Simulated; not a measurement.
# Cd4Au4, PBEsol: a self-consistent calculation at fixed positions

Program: an electronic-structure code (development build), plane waves with its own PAW datasets. The cell is strained, with displaced atoms. It was generated, and needn't be a real material.

## Input

Lengths are in Å, energies in eV and positions fractional. Keys for the starting density, mixing and convergence are left out.

```yaml
crystal:
  lattice:
    - [4.731597, -0.053694, -0.025898]
    - [-0.071089, 6.268029, 0.038771]
    - [-0.026441, 0.029898, 4.86218]
  atoms:
    - { symbol: Cd, position: [0.263999, 0.013109, 0.343809] }
    - { symbol: Cd, position: [0.220157, 0.476873, 0.325474] }
    - { symbol: Cd, position: [0.7461, 0.981865, 0.691701] }
    - { symbol: Cd, position: [0.764949, 0.485942, 0.687404] }
    - { symbol: Au, position: [0.247859, 0.267226, 0.803947] }
    - { symbol: Au, position: [0.207697, 0.757757, 0.843056] }
    - { symbol: Au, position: [0.749088, 0.230823, 0.22754] }
    - { symbol: Au, position: [0.706648, 0.746071, 0.190147] }
kpoints:
  mp_grid: { grid: [4, 3, 4], shift: [0.0, 0.5, 0.0] }
magnetization:
  spin_polarized: false
scf:
  occupations: { method: fermi_dirac }
  lower_state_search: "off"
hamiltonian:
  pseudopotentials: { kind: paw }
  xc: pbesol
basis:
  ecutwfc: 420
```

## Result

- Free energy: -84765.4360 eV per cell, -10595.6795 eV per atom (its zero depends on the PAW datasets)
- Energy extrapolated to zero smearing: -84765.3848 eV per cell
- Valence electrons: 156
- k-points at the start of the run: 26
- Spin: not polarised

Electrons near each atom are the smooth valence density's integral over a sphere (radii in Å: Cd 1.40, Au 1.40). The spheres may overlap, only waves up to 11 Å⁻¹ are summed, and the values aren't ionic charges.

| Atom | Electrons |
|---|---|
| Cd 1 | 18.89 |
| Cd 2 | 18.89 |
| Cd 3 | 18.88 |
| Cd 4 | 18.87 |
| Au 5 | 17.91 |
| Au 6 | 17.87 |
| Au 7 | 17.92 |
| Au 8 | 17.86 |

Long-wave Fourier components of the smooth valence density, as its integral over the cell times exp(-iG·r), in electrons:

| h k l | d, Å | Re | Im |
|---|---|---|---|
| 0 1 0 | 6.266 | 0.69 | -3.42 |
| 0 0 1 | 4.862 | -7.87 | 0.07 |
| 1 0 0 | 4.731 | 2.83 | 0.25 |
| 0 1 1 | 3.864 | -3.91 | 6.65 |
| 0 1 -1 | 3.819 | 1.51 | 9.17 |
| 1 -1 0 | 3.817 | -1.90 | 2.58 |
| 1 1 0 | 3.735 | -9.52 | 1.21 |
| 1 0 -1 | 3.409 | 4.25 | -6.92 |
| 1 0 1 | 3.372 | -4.84 | 4.90 |
| 0 2 0 | 3.133 | 6.09 | 7.57 |
| 1 -1 -1 | 3.026 | -5.16 | -0.78 |
| 1 -1 1 | 2.979 | 7.21 | 3.38 |
| 1 1 -1 | 2.964 | 8.48 | 1.18 |
| 1 1 1 | 2.960 | -0.67 | 4.08 |

This state isn't known to be the ground state.
